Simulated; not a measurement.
# SiO3CH3, r2SCAN: a self-consistent calculation at fixed positions

Program: an electronic-structure code (development build), plane waves with its own PAW datasets. The system is an isolated atom, molecule or cluster in a periodic box.

## Input

Lengths are in Å, energies in eV and positions fractional. Keys for the starting density, mixing and convergence are left out.

```yaml
crystal:
  lattice:
    - [15.900183, 0.0, 0.0]
    - [0.0, 15.900183, 0.0]
    - [0.0, 0.0, 15.900183]
  atoms:
    - { symbol: Si, position: [0.5, 0.5, 0.5] }
    - { symbol: O, position: [0.560988751, 0.560988751, 0.560988751] }
    - { symbol: O, position: [0.560988751, 0.439011249, 0.439011249] }
    - { symbol: O, position: [0.439011249, 0.560988751, 0.439011249] }
    - { symbol: C, position: [0.434028695, 0.434028695, 0.565971305] }
    - { symbol: H, position: [0.44738639, 0.44738639, 0.631869807] }
    - { symbol: H, position: [0.368130193, 0.44738639, 0.55261361] }
    - { symbol: H, position: [0.44738639, 0.368130193, 0.55261361] }
kpoints:
  mp_grid: { grid: [1, 1, 1], shift: [0.0, 0.0, 0.0] }
magnetization:
  spin_polarized: true
scf:
  occupations: { method: fermi_dirac, width: 0.0294 }
hamiltonian:
  pseudopotentials: { kind: paw }
  xc: r2scan
basis:
  ecutwfc: 500
```

## Result

- Free energy: -2638.6715 eV per cell, -329.8339 eV per atom (its zero depends on the PAW datasets)
- Energy extrapolated to zero smearing: -2638.6715 eV per cell
- Valence electrons: 29
- k-points at the start of the run: 1 (the crystal's symmetry wasn't imposed)
- Spin: collinear
- Total spin moment of the cell: about 3.0 μB

Electrons near each atom are the smooth valence density's integral over a sphere (radii in Å: Si 1.40, O 0.95, C 1.06, H 0.66). The spheres may overlap, only waves up to 11 Å⁻¹ are summed, and the values aren't ionic charges. The spin moments are the program's own, from other spheres that don't overlap.

| Atom | Electrons | Spin moment, μB |
|---|---|---|
| Si 1 | 5.99 | -0.01 |
| O 2 | 5.47 | 0.74 |
| O 3 | 5.47 | 0.74 |
| O 4 | 5.47 | 0.74 |
| C 5 | 4.57 | 0.02 |
| H 6 | 0.86 | 0.01 |
| H 7 | 0.86 | 0.01 |
| H 8 | 0.86 | 0.01 |

Long-wave Fourier components of the smooth valence density, as its integral over the cell times exp(-iG·r), in electrons:

| h k l | d, Å | Re | Im |
|---|---|---|---|
| 0 0 1 | 15.900 | -26.4 | 0.62 |
| 0 1 0 | 15.900 | -26.4 | -0.62 |
| 1 0 0 | 15.900 | -26.4 | -0.62 |
| 0 1 1 | 11.243 | 24.3 | 0.00 |
| 0 1 -1 | 11.243 | 23.7 | 0.96 |
| 1 0 1 | 11.243 | 24.3 | 0.00 |
| 1 0 -1 | 11.243 | 23.7 | 0.96 |
| 1 1 0 | 11.243 | 23.7 | 0.96 |
| 1 -1 0 | 11.243 | 24.3 | 0.00 |
| 1 1 1 | 9.180 | -22.1 | -1.79 |
| 1 1 -1 | 9.180 | -21.1 | 0.34 |
| 1 -1 1 | 9.180 | -22.1 | 1.79 |
| 1 -1 -1 | 9.180 | -22.1 | -1.79 |
| 0 0 2 | 7.950 | 19.5 | -0.73 |

This state isn't known to be the ground state.
